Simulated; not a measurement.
# Cl2Sr4O6Cr2, a composed functional: a self-consistent calculation at fixed positions

Program: an electronic-structure code (development build), plane waves with its own PAW datasets. The cell is a known structure type with other elements put in, at an estimated volume. It was generated, and needn't be a real material.

## Input

Lengths are in Å, energies in eV and positions fractional. Keys for the starting density, mixing and convergence are left out.

```yaml
crystal:
  lattice:
    - [3.98017389, 0.0, 0.0]
    - [0.0, 3.98017389, 0.0]
    - [0.0, 0.0, 14.50264852]
  atoms:
    - { symbol: Cl, position: [0.75, 0.75, 0.42522] }
    - { symbol: Cl, position: [0.25, 0.25, 0.57478] }
    - { symbol: Sr, position: [0.25, 0.25, 0.34513] }
    - { symbol: Sr, position: [0.75, 0.75, 0.65487] }
    - { symbol: O, position: [0.75, 0.25, 0.23115] }
    - { symbol: O, position: [0.25, 0.75, 0.23115] }
    - { symbol: O, position: [0.25, 0.75, 0.76885] }
    - { symbol: O, position: [0.75, 0.25, 0.76885] }
    - { symbol: Sr, position: [0.25, 0.25, 0.09641] }
    - { symbol: Sr, position: [0.75, 0.75, 0.90359] }
    - { symbol: Cr, position: [0.75, 0.75, 0.20748] }
    - { symbol: Cr, position: [0.25, 0.25, 0.79252] }
    - { symbol: O, position: [0.75, 0.75, 0.07533] }
    - { symbol: O, position: [0.25, 0.25, 0.92467] }
kpoints:
  mp_grid: { grid: [5, 5, 2], shift: [0.5, 0.5, 0.5] }
magnetization:
  spin_polarized: false
scf:
  occupations: { method: fermi_dirac }
  lower_state_search: "off"
hamiltonian:
  pseudopotentials: { kind: paw }
  xc: { exchange: { b88: 0.12, pbe: 0.88 }, correlation: pbesol }
basis:
  ecutwfc: 420
```

## Result

- Free energy: -26573.7942 eV per cell, -1898.1282 eV per atom (its zero depends on the PAW datasets)
- Energy extrapolated to zero smearing: -26573.5259 eV per cell
- Valence electrons: 118
- k-points at the start of the run: 6
- Spin: not polarised

Electrons near each atom are the smooth valence density's integral over a sphere (radii in Å: Cl 1.28, Sr 1.40, O 0.95, Cr 1.40). The spheres may overlap, only waves up to 11 Å⁻¹ are summed, and the values aren't ionic charges.

| Atom | Electrons |
|---|---|
| Cl 1 | 6.26 |
| Cl 2 | 6.26 |
| Sr 3 | 8.06 |
| Sr 4 | 8.06 |
| O 5 | 5.67 |
| O 6 | 5.67 |
| O 7 | 5.67 |
| O 8 | 5.67 |
| Sr 9 | 8.06 |
| Sr 10 | 8.06 |
| Cr 11 | 13.89 |
| Cr 12 | 13.89 |
| O 13 | 5.62 |
| O 14 | 5.62 |

Long-wave Fourier components of the smooth valence density, as its integral over the cell times exp(-iG·r), in electrons:

| h k l | d, Å | Re | Im |
|---|---|---|---|
| 0 0 1 | 14.503 | 13.5 | 0.00 |
| 0 0 2 | 7.251 | -30.7 | 0.00 |
| 0 0 3 | 4.834 | -14.3 | 0.00 |
| 0 1 1 | 3.838 | 12.8 | 0.00 |
| 0 1 -1 | 3.838 | -12.8 | 0.00 |
| 1 0 1 | 3.838 | 12.8 | 0.00 |
| 1 0 -1 | 3.838 | -12.8 | 0.00 |
| 0 0 4 | 3.626 | 5.14 | 0.00 |
| 0 1 2 | 3.489 | 11.4 | 0.00 |
| 0 1 -2 | 3.489 | -11.4 | 0.00 |
| 1 0 2 | 3.489 | 11.4 | 0.00 |
| 1 0 -2 | 3.489 | -11.4 | 0.00 |
| 0 1 3 | 3.073 | -8.05 | 0.00 |
| 0 1 -3 | 3.073 | 8.05 | 0.00 |

This state isn't known to be the ground state.
